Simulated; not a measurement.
# TeK2, a composed functional: a self-consistent calculation at fixed positions

Program: an electronic-structure code (development build), plane waves with its own PAW datasets. The cell is a known structure type with other elements put in, then strained and with its atoms displaced. It was generated, and needn't be a real material.

## Input

Lengths are in Å, energies in eV and positions fractional. Keys for the starting density, mixing and convergence are left out.

```yaml
crystal:
  lattice:
    - [-0.074683, 4.243853, 4.254796]
    - [4.043064, -0.027369, 4.207482]
    - [4.032936, 4.186411, -0.017242]
  atoms:
    - { symbol: Te, position: [0.882708, 0.021685, 0.044251] }
    - { symbol: K, position: [0.204241, 0.168572, 0.241898] }
    - { symbol: K, position: [0.702839, 0.790728, 0.772106] }
kpoints:
  mp_grid: { grid: [4, 4, 4], shift: [0.0, 0.0, 0.5] }
magnetization:
  spin_polarized: false
scf:
  occupations: { method: fermi_dirac }
  lower_state_search: "off"
hamiltonian:
  pseudopotentials: { kind: paw }
  xc: { exchange: rpw86, correlation: pbe }
basis:
  ecutwfc: 420
```

## Result

- Free energy: -10145.6051 eV per cell, -3381.8684 eV per atom (its zero depends on the PAW datasets)
- Energy extrapolated to zero smearing: -10145.6051 eV per cell
- Valence electrons: 34
- k-points at the start of the run: 32
- Spin: not polarised

Electrons near each atom are the smooth valence density's integral over a sphere (radii in Å: Te 1.40, K 1.40). The spheres may overlap, only waves up to 11 Å⁻¹ are summed, and the values aren't ionic charges.

| Atom | Electrons |
|---|---|
| Te 1 | 14.14 |
| K 2 | 7.84 |
| K 3 | 7.83 |

Long-wave Fourier components of the smooth valence density, as its integral over the cell times exp(-iG·r), in electrons:

| h k l | d, Å | Re | Im |
|---|---|---|---|
| 1 0 0 | 4.895 | 9.62 | 8.80 |
| 0 1 0 | 4.822 | 17.9 | -1.12 |
| 0 0 1 | 4.806 | 13.8 | -3.63 |
| 1 1 1 | 4.778 | 6.54 | 1.84 |
| 1 1 0 | 4.239 | -0.87 | 1.99 |
| 1 0 1 | 4.228 | -1.50 | 2.23 |
| 0 1 1 | 4.074 | -0.28 | -5.68 |
| 2 1 1 | 3.004 | 11.6 | 13.7 |
| 0 1 -1 | 2.983 | 18.7 | 2.98 |
| 1 -1 0 | 2.964 | 15.1 | 8.59 |
| 1 0 -1 | 2.961 | 14.2 | 11.1 |
| 1 2 1 | 2.915 | 14.5 | 4.80 |
| 1 1 2 | 2.905 | 16.8 | 3.10 |
| 2 1 0 | 2.567 | -0.57 | 5.66 |

This state isn't known to be the ground state.
